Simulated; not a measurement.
# PCa3Cu, PBE: a self-consistent calculation at fixed positions

Program: an electronic-structure code (development build), plane waves with its own PAW datasets. The system is an isolated atom, molecule or cluster in a periodic box.

## Input

Lengths are in Å, energies in eV and positions fractional. Keys for the starting density, mixing and convergence are left out.

```yaml
crystal:
  lattice:
    - [13.11134, 0.0, 0.0]
    - [0.0, 13.555022, 0.0]
    - [0.0, 0.0, 13.392806]
  atoms:
    - { symbol: P, position: [0.620072804, 0.454126046, 0.496878069] }
    - { symbol: Ca, position: [0.603083263, 0.632508571, 0.371942553] }
    - { symbol: Cu, position: [0.379927196, 0.582159893, 0.418901231] }
    - { symbol: Ca, position: [0.464988944, 0.543001117, 0.628057447] }
    - { symbol: Ca, position: [0.45309279, 0.367491429, 0.380553847] }
kpoints:
  mp_grid: { grid: [1, 1, 1], shift: [0.0, 0.0, 0.0] }
magnetization:
  spin_polarized: false
scf:
  occupations: { method: gaussian, width: 0.0644 }
  lower_state_search: "off"
hamiltonian:
  pseudopotentials: { kind: paw }
  xc: pbe
basis:
  ecutwfc: 420
```

## Result

- Free energy: -12826.3806 eV per cell, -2565.2761 eV per atom (its zero depends on the PAW datasets)
- Energy extrapolated to zero smearing: -12826.3330 eV per cell
- Valence electrons: 54
- k-points at the start of the run: 1
- Spin: not polarised

Electrons near each atom are the smooth valence density's integral over a sphere (radii in Å: P 1.39, Ca 1.40, Cu 1.40). The spheres may overlap, only waves up to 11 Å⁻¹ are summed, and the values aren't ionic charges.

| Atom | Electrons |
|---|---|
| P 1 | 4.15 |
| Ca 2 | 8.32 |
| Cu 3 | 18.14 |
| Ca 4 | 8.32 |
| Ca 5 | 8.32 |

Long-wave Fourier components of the smooth valence density, as its integral over the cell times exp(-iG·r), in electrons:

| h k l | d, Å | Re | Im |
|---|---|---|---|
| 0 1 0 | 13.555 | -43.1 | 10.3 |
| 0 0 1 | 13.393 | -41.6 | -15.7 |
| 1 0 0 | 13.111 | -43.0 | -8.48 |
| 0 1 1 | 9.527 | 36.6 | 2.28 |
| 0 1 -1 | 9.527 | 30.6 | -18.3 |
| 1 1 0 | 9.424 | 36.3 | 0.82 |
| 1 -1 0 | 9.424 | 32.3 | 14.8 |
| 1 0 1 | 9.369 | 30.1 | 18.6 |
| 1 0 -1 | 9.369 | 35.5 | -4.17 |
| 1 1 1 | 7.707 | -27.6 | -6.87 |
| 1 1 -1 | 7.707 | -30.6 | 4.79 |
| 1 -1 1 | 7.707 | -19.9 | -20.3 |
| 1 -1 -1 | 7.707 | -27.5 | -3.56 |
| 0 2 0 | 6.777 | 18.8 | -17.3 |

This state isn't known to be the ground state.
